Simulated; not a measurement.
# CdNi3N, ωPBEh: a self-consistent calculation at fixed positions

Program: an electronic-structure code (development build), plane waves with its own PAW datasets. The cell matches entry 1563188 of the Crystallography Open Database, at 1.000 times its volume per atom.

## Input

Lengths are in Å, energies in eV and positions fractional. Keys for the starting density, mixing and convergence are left out.

```yaml
crystal:
  lattice:
    - [3.84880406, 0.0, 0.0]
    - [0.0, 3.84880406, 0.0]
    - [0.0, 0.0, 3.84880406]
  atoms:
    - { symbol: Cd, position: [0.0, 0.0, 0.0], spin: 0.0 }
    - { symbol: Ni, position: [0.0, 0.5, 0.5], spin: 2.0 }
    - { symbol: Ni, position: [0.5, 0.0, 0.5], spin: 2.0 }
    - { symbol: Ni, position: [0.5, 0.5, 0.0], spin: 2.0 }
    - { symbol: "N", position: [0.5, 0.5, 0.5], spin: 0.0 }
kpoints:
  mp_grid: { grid: [5, 5, 5], shift: [0, 0, 0] }
magnetization:
  spin_polarized: true
scf:
  occupations: { method: fermi_dirac }
hamiltonian:
  pseudopotentials: { kind: paw }
  xc: wpbeh
basis:
  ecutwfc: 420
```

## Result

- Free energy: -26154.4729 eV per cell, -5230.8946 eV per atom (its zero depends on the PAW datasets)
- Energy extrapolated to zero smearing: -26154.4571 eV per cell
- Valence electrons: 79
- k-points at the start of the run: 10
- Spin: collinear
- Total spin moment of the cell: about 1.2 μB

Electrons near each atom are the smooth valence density's integral over a sphere (radii in Å: Cd 1.40, Ni 1.38, N 1.02). The spheres may overlap, only waves up to 11 Å⁻¹ are summed, and the values aren't ionic charges. The spin moments are the program's own, from other spheres that don't overlap.

| Atom | Electrons | Spin moment, μB |
|---|---|---|
| Cd 1 | 18.98 | -0.04 |
| Ni 2 | 18.15 | 0.48 |
| Ni 3 | 18.15 | 0.48 |
| Ni 4 | 18.15 | 0.48 |
| N 5 | 5.10 | -0.20 |

Long-wave Fourier components of the smooth valence density, as its integral over the cell times exp(-iG·r), in electrons:

| h k l | d, Å | Re | Im |
|---|---|---|---|
| 0 0 1 | 3.849 | -3.48 | 0.00 |
| 0 1 0 | 3.849 | -3.48 | 0.00 |
| 1 0 0 | 3.849 | -3.48 | 0.00 |
| 0 1 1 | 2.721 | 2.59 | 0.00 |
| 0 1 -1 | 2.721 | 2.59 | 0.00 |
| 1 0 1 | 2.721 | 2.59 | 0.00 |
| 1 0 -1 | 2.721 | 2.59 | 0.00 |
| 1 1 0 | 2.721 | 2.59 | 0.00 |
| 1 -1 0 | 2.721 | 2.59 | 0.00 |
| 1 1 1 | 2.222 | 42.2 | 0.00 |
| 1 1 -1 | 2.222 | 42.2 | 0.00 |
| 1 -1 1 | 2.222 | 42.2 | 0.00 |
| 1 -1 -1 | 2.222 | 42.2 | 0.00 |
| 0 0 2 | 1.924 | 41.3 | 0.00 |

This state isn't known to be the ground state.
